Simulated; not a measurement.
# Cl2, r2SCAN: a self-consistent calculation at fixed positions

Program: an electronic-structure code (development build), plane waves with its own PAW datasets. The system is an isolated atom, molecule or cluster in a periodic box.

## Input

Lengths are in Å, energies in eV and positions fractional. Keys for the starting density, mixing and convergence are left out.

```yaml
crystal:
  lattice:
    - [10.581734, 0.0, 0.0]
    - [0.0, 10.581734, 0.0]
    - [0.0, 0.0, 10.581734]
  atoms:
    - { symbol: Cl, position: [0.5, 0.5, 0.396273935], spin: 0.5 }
    - { symbol: Cl, position: [0.5, 0.5, 0.603726065], spin: 0.5 }
kpoints:
  mp_grid: { grid: [1, 1, 1], shift: [0.0, 0.0, 0.0] }
magnetization:
  spin_polarized: true
scf:
  occupations: { method: fermi_dirac, width: 0.0406 }
hamiltonian:
  pseudopotentials: { kind: paw }
  xc: r2scan
basis:
  ecutwfc: 500
total_charge: 1
```

## Result

- Free energy: -2157.2511 eV per cell, -1078.6255 eV per atom (its zero depends on the PAW datasets)
- Energy extrapolated to zero smearing: -2157.2494 eV per cell
- Valence electrons: 13
- k-points at the start of the run: 1 (the crystal's symmetry wasn't imposed)
- Spin: collinear
- Total spin moment of the cell: about 1.0 μB

Electrons near each atom are the smooth valence density's integral over a sphere (radii in Å: Cl 1.28). The spheres may overlap, only waves up to 11 Å⁻¹ are summed, and the values aren't ionic charges. The spin moments are the program's own, from other spheres that don't overlap.

| Atom | Electrons | Spin moment, μB |
|---|---|---|
| Cl 1 | 5.75 | 0.35 |
| Cl 2 | 5.75 | 0.35 |

Long-wave Fourier components of the smooth valence density, as its integral over the cell times exp(-iG·r), in electrons:

| h k l | d, Å | Re | Im |
|---|---|---|---|
| 0 0 1 | 10.582 | -9.91 | 0.00 |
| 0 1 0 | 10.582 | -12.3 | 0.00 |
| 1 0 0 | 10.582 | -12.3 | 0.00 |
| 0 1 1 | 7.482 | 9.36 | 0.00 |
| 0 1 -1 | 7.482 | 9.36 | 0.00 |
| 1 0 1 | 7.482 | 9.36 | 0.00 |
| 1 0 -1 | 7.482 | 9.36 | 0.00 |
| 1 1 0 | 7.482 | 11.5 | 0.00 |
| 1 -1 0 | 7.482 | 11.7 | 0.00 |
| 1 1 1 | 6.109 | -8.81 | 0.00 |
| 1 1 -1 | 6.109 | -8.81 | 0.00 |
| 1 -1 1 | 6.109 | -8.89 | 0.00 |
| 1 -1 -1 | 6.109 | -8.89 | 0.00 |
| 0 0 2 | 5.291 | 3.03 | 0.00 |

This state isn't known to be the ground state.
